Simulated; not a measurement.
# O8H4P2Cs2, PBE: a self-consistent calculation at fixed positions

Program: an electronic-structure code (development build), plane waves with its own PAW datasets. The cell matches entry 1530363 of the Crystallography Open Database, at 1.024 times its volume per atom.

## Input

Lengths are in Å, energies in eV and positions fractional. Keys for the starting density, mixing and convergence are left out.

```yaml
crystal:
  lattice:
    - [7.974515, 0.0, 0.0]
    - [0.0, 6.433434, 0.0]
    - [-1.497923, 0.0, 4.685129]
  atoms:
    - { symbol: O, position: [0.3222, 0.75, 0.8447] }
    - { symbol: O, position: [0.6778, 0.25, 0.1553] }
    - { symbol: H, position: [0.348, 0.75, 0.195] }
    - { symbol: H, position: [0.652, 0.25, 0.805] }
    - { symbol: P, position: [0.237, 0.75, 0.5293] }
    - { symbol: P, position: [0.763, 0.25, 0.4707] }
    - { symbol: O, position: [0.3898, 0.75, 0.3874] }
    - { symbol: O, position: [0.6102, 0.25, 0.6126] }
    - { symbol: H, position: [0.0, 0.5, 0.5] }
    - { symbol: H, position: [0.0, 0.0, 0.5] }
    - { symbol: O, position: [0.1266, 0.554, 0.4178] }
    - { symbol: O, position: [0.8734, 0.054, 0.5822] }
    - { symbol: O, position: [0.8734, 0.446, 0.5822] }
    - { symbol: O, position: [0.1266, 0.946, 0.4178] }
    - { symbol: Cs, position: [0.26569, 0.25, 0.0354] }
    - { symbol: Cs, position: [0.73431, 0.75, 0.9646] }
kpoints:
  mp_grid: { grid: [3, 3, 4], shift: [0.0, 0.0, 0.5] }
magnetization:
  spin_polarized: false
scf:
  occupations: { method: fermi_dirac }
  lower_state_search: "off"
hamiltonian:
  pseudopotentials: { kind: paw }
  xc: pbe
basis:
  ecutwfc: 420
```

## Result

- Free energy: -17464.6732 eV per cell, -1091.5421 eV per atom (its zero depends on the PAW datasets)
- Energy extrapolated to zero smearing: -17464.6732 eV per cell
- Valence electrons: 80
- k-points at the start of the run: 12
- Spin: not polarised

Electrons near each atom are the smooth valence density's integral over a sphere (radii in Å: O 0.95, H 0.66, P 1.39, Cs 1.40). The spheres may overlap, only waves up to 11 Å⁻¹ are summed, and the values aren't ionic charges.

| Atom | Electrons |
|---|---|
| O 1 | 5.92 |
| O 2 | 5.92 |
| H 3 | 1.25 |
| H 4 | 1.25 |
| P 5 | 9.84 |
| P 6 | 9.84 |
| O 7 | 6.10 |
| O 8 | 6.10 |
| H 9 | 0.74 |
| H 10 | 0.74 |
| O 11 | 5.93 |
| O 12 | 5.93 |
| O 13 | 5.93 |
| O 14 | 5.93 |
| Cs 15 | 6.69 |
| Cs 16 | 6.69 |

Long-wave Fourier components of the smooth valence density, as its integral over the cell times exp(-iG·r), in electrons:

| h k l | d, Å | Re | Im |
|---|---|---|---|
| 1 0 0 | 7.596 | 2.16 | 0.00 |
| 1 1 0 | 4.909 | 18.0 | 0.00 |
| 1 -1 0 | 4.909 | -18.0 | 0.00 |
| 0 0 1 | 4.685 | -16.9 | 0.00 |
| 1 0 -1 | 4.674 | -6.32 | 0.00 |
| 2 0 0 | 3.798 | -17.2 | 0.00 |
| 0 1 1 | 3.787 | -0.21 | 0.00 |
| 0 1 -1 | 3.787 | 0.21 | 0.00 |
| 1 1 -1 | 3.781 | -17.1 | 0.00 |
| 1 -1 -1 | 3.781 | 17.1 | 0.00 |
| 1 0 1 | 3.535 | -16.6 | 0.00 |
| 2 0 -1 | 3.521 | -0.82 | 0.00 |
| 2 1 0 | 3.271 | -9.61 | 0.00 |
| 2 -1 0 | 3.271 | 9.61 | 0.00 |

This state isn't known to be the ground state.
